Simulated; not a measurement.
# ErO2H2, r2SCAN: a self-consistent calculation at fixed positions

Program: an electronic-structure code (development build), plane waves with its own PAW datasets. The system is an isolated atom, molecule or cluster in a periodic box.

## Input

Lengths are in Å, energies in eV and positions fractional. Keys for the starting density, mixing and convergence are left out.

```yaml
crystal:
  lattice:
    - [14.560591, 0.0, 0.0]
    - [0.0, 14.560591, 0.0]
    - [0.0, 0.0, 14.560591]
  atoms:
    - { symbol: Er, position: [0.5, 0.5, 0.5], spin: 1.94 }
    - { symbol: O, position: [0.633954566, 0.5, 0.592928371], spin: 0.6 }
    - { symbol: H, position: [0.622641448, 0.5, 0.658636372], spin: 0.6 }
    - { symbol: O, position: [0.366045434, 0.5, 0.592928371], spin: 0.6 }
    - { symbol: H, position: [0.377358552, 0.5, 0.658636372], spin: 0.6 }
kpoints:
  mp_grid: { grid: [1, 1, 1], shift: [0.0, 0.0, 0.0] }
magnetization:
  spin_polarized: true
scf:
  occupations: { method: fermi_dirac }
  lower_state_search: "off"
hamiltonian:
  pseudopotentials: { kind: paw }
  xc: r2scan
basis:
  ecutwfc: 500
```

## Result

- Free energy: -13267.6820 eV per cell, -2653.5364 eV per atom (its zero depends on the PAW datasets)
- Valence electrons: 36
- Spin: collinear
- Total spin moment of the cell: about 3.2 μB

Electrons near each atom are the smooth valence density's integral over a sphere (radii in Å: Er 1.40, O 0.95, H 0.66). The spheres may overlap, only waves up to 11 Å⁻¹ are summed, and the values aren't ionic charges. The spin moments are the program's own, from other spheres that don't overlap.

| Atom | Electrons | Spin moment, μB |
|---|---|---|
| Er 1 | 19.70 | 2.63 |
| O 2 | 5.76 | 0.00 |
| H 3 | 1.05 | 0.00 |
| O 4 | 5.76 | 0.00 |
| H 5 | 1.05 | 0.00 |

Long-wave Fourier components of the smooth valence density, as its integral over the cell times exp(-iG·r), in electrons:

| h k l | d, Å | Re | Im |
|---|---|---|---|
| 0 0 1 | 14.561 | -32.5 | 8.48 |
| 0 1 0 | 14.561 | -35.3 | 0.00 |
| 1 0 0 | 14.561 | -30.5 | 0.00 |
| 0 1 1 | 10.296 | 31.8 | -8.33 |
| 0 1 -1 | 10.296 | 31.8 | 8.33 |
| 1 0 1 | 10.296 | 28.0 | -5.60 |
| 1 0 -1 | 10.296 | 28.0 | 5.60 |
| 1 1 0 | 10.296 | 29.9 | 0.00 |
| 1 -1 0 | 10.296 | 29.9 | 0.00 |
| 1 1 1 | 8.407 | -27.5 | 5.50 |
| 1 1 -1 | 8.407 | -27.5 | -5.50 |
| 1 -1 1 | 8.407 | -27.5 | 5.50 |
| 1 -1 -1 | 8.407 | -27.5 | -5.50 |
| 0 0 2 | 7.280 | 23.8 | -12.9 |

This state isn't known to be the ground state.
